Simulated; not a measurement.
# Mo, PBE0: a self-consistent calculation at fixed positions

Program: an electronic-structure code (development build), plane waves with its own PAW datasets. The cell is a known structure type with other elements put in, at an estimated volume. It was generated, and needn't be a real material.

## Input

Lengths are in Å, energies in eV and positions fractional. Keys for the starting density, mixing and convergence are left out.

```yaml
crystal:
  lattice:
    - [-1.568149, 1.568149, 1.568149]
    - [1.568149, -1.568149, 1.568149]
    - [1.568149, 1.568149, -1.568149]
  atoms:
    - { symbol: Mo, position: [0.0, 0.0, 0.0] }
kpoints:
  mp_grid: { grid: [5, 5, 5], shift: [0, 0, 0] }
magnetization:
  spin_polarized: false
scf:
  occupations: { method: fermi_dirac }
hamiltonian:
  pseudopotentials: { kind: paw }
  xc: pbe0
basis:
  ecutwfc: 420
```

## Result

The hybrid ran on the mesh above. Its free energy and density were then corrected to a 8×8×8 mesh, by adding the change that a PBE run showed between the two meshes.

- Free energy: -4957.4756 eV per cell, -4957.4756 eV per atom (its zero depends on the PAW datasets)
- Valence electrons: 14
- k-points at the start of the run: 10
- Spin: not polarised

Electrons near each atom are the smooth valence density's integral over a sphere (radii in Å: Mo 1.40). The spheres may overlap, only waves up to 11 Å⁻¹ are summed, and the values aren't ionic charges.

| Atom | Electrons |
|---|---|
| Mo 1 | 12.88 |

Long-wave Fourier components of the smooth valence density, as its integral over the cell times exp(-iG·r), in electrons:

| h k l | d, Å | Re | Im |
|---|---|---|---|
| 1 0 0 | 2.218 | 5.12 | 0.00 |
| 0 0 1 | 2.218 | 5.12 | 0.00 |
| 0 1 0 | 2.218 | 5.12 | 0.00 |
| 0 1 -1 | 2.218 | 5.12 | 0.00 |
| 1 0 -1 | 2.218 | 5.12 | 0.00 |
| 1 -1 0 | 2.218 | 5.12 | 0.00 |
| 1 1 -1 | 1.568 | 2.44 | 0.00 |
| 1 -1 1 | 1.568 | 2.44 | 0.00 |
| 1 -1 -1 | 1.568 | 2.44 | 0.00 |
| 1 1 0 | 1.280 | 1.27 | 0.00 |
| 0 1 -2 | 1.280 | 1.27 | 0.00 |
| 0 2 -1 | 1.280 | 1.27 | 0.00 |
| 1 0 1 | 1.280 | 1.27 | 0.00 |
| 1 1 -2 | 1.280 | 1.27 | 0.00 |

This state isn't known to be the ground state.
